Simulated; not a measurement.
# F12Ba2Pb2, a composed functional: a self-consistent calculation at fixed positions

Program: an electronic-structure code (development build), plane waves with its own PAW datasets. The cell is a slab in vacuum. It was generated, and needn't be a real material.

## Input

Lengths are in Å, energies in eV and positions fractional. Keys for the starting density, mixing and convergence are left out.

```yaml
crystal:
  lattice:
    - [4.97675, 0.0, 0.0]
    - [-0.535693, -4.908092, 0.0]
    - [0.0, 0.0, 25.96689327]
  atoms:
    - { symbol: F, position: [0.821756, 0.173795, 0.40186939] }
    - { symbol: F, position: [0.663062, 0.037116, 0.57328944] }
    - { symbol: F, position: [0.267681, 0.263851, 0.32733989] }
    - { symbol: F, position: [0.141011, 0.114566, 0.50119313] }
    - { symbol: F, position: [0.203084, 0.820173, 0.39669588] }
    - { symbol: F, position: [0.065197, 0.571863, 0.58940801] }
    - { symbol: F, position: [0.017428, 0.673542, 0.48152119] }
    - { symbol: F, position: [0.887888, 0.485703, 0.67266011] }
    - { symbol: F, position: [0.585368, 0.937546, 0.48213973] }
    - { symbol: F, position: [0.49038, 0.86366, 0.66308435] }
    - { symbol: F, position: [0.723672, 0.688512, 0.38294737] }
    - { symbol: F, position: [0.542689, 0.540793, 0.55653613] }
    - { symbol: Ba, position: [0.366334, 0.395084, 0.4360517] }
    - { symbol: Ba, position: [0.313531, 0.256077, 0.63224127] }
    - { symbol: Pb, position: [0.984462, 0.980083, 0.35211111] }
    - { symbol: Pb, position: [0.840161, 0.82222, 0.54282771] }
kpoints:
  mp_grid: { grid: [4, 4, 1], shift: [0.0, 0.5, 0.0] }
magnetization:
  spin_polarized: false
scf:
  occupations: { method: gaussian, width: 0.0516 }
  lower_state_search: "off"
hamiltonian:
  pseudopotentials: { kind: paw }
  xc: { exchange: r2scan, correlation: pbe }
efield:
  axis: 3
  dipole_correction: true
  amplitude: -0.096
basis:
  ecutwfc: 500
```

## Result

- Free energy: -45483.2957 eV per cell, -2842.7060 eV per atom (its zero depends on the PAW datasets)
- Energy extrapolated to zero smearing: -45483.2773 eV per cell
- Valence electrons: 132
- k-points at the start of the run: 8
- Spin: not polarised

Electrons near each atom are the smooth valence density's integral over a sphere (radii in Å: F 0.96, Ba 1.40, Pb 1.40). The spheres may overlap, only waves up to 11 Å⁻¹ are summed, and the values aren't ionic charges.

| Atom | Electrons |
|---|---|
| F 1 | 6.85 |
| F 2 | 7.03 |
| F 3 | 6.73 |
| F 4 | 6.75 |
| F 5 | 6.88 |
| F 6 | 6.74 |
| F 7 | 6.77 |
| F 8 | 6.55 |
| F 9 | 6.75 |
| F 10 | 6.65 |
| F 11 | 6.76 |
| F 12 | 6.82 |
| Ba 13 | 7.36 |
| Ba 14 | 7.37 |
| Pb 15 | 12.92 |
| Pb 16 | 13.19 |

Long-wave Fourier components of the smooth valence density, as the integral over the cell of the density times exp(-iG·r), in electrons:

| h k l | d, Å | Re | Im |
|---|---|---|---|
| 0 0 1 | 25.967 | -103 | -3.16 |
| 0 0 2 | 12.983 | 40.1 | 4.11 |
| 0 0 3 | 8.656 | 12.1 | -1.19 |
| 0 0 4 | 6.492 | -24.3 | -5.64 |
| 0 0 5 | 5.193 | 6.09 | 13.7 |
| 1 0 0 | 4.947 | 11.9 | 4.99 |
| 0 1 0 | 4.908 | 12.2 | 11.6 |
| 1 0 1 | 4.860 | -14.4 | -16.3 |
| 1 0 -1 | 4.860 | -3.07 | 4.03 |
| 0 1 1 | 4.823 | -14.3 | -23.7 |
| 0 1 -1 | 4.823 | -6.16 | -0.85 |
| 1 0 2 | 4.623 | 8.00 | 20.1 |
| 1 0 -2 | 4.623 | -4.27 | -4.68 |
| 0 1 2 | 4.591 | 9.11 | 25.7 |

This state isn't known to be the ground state.
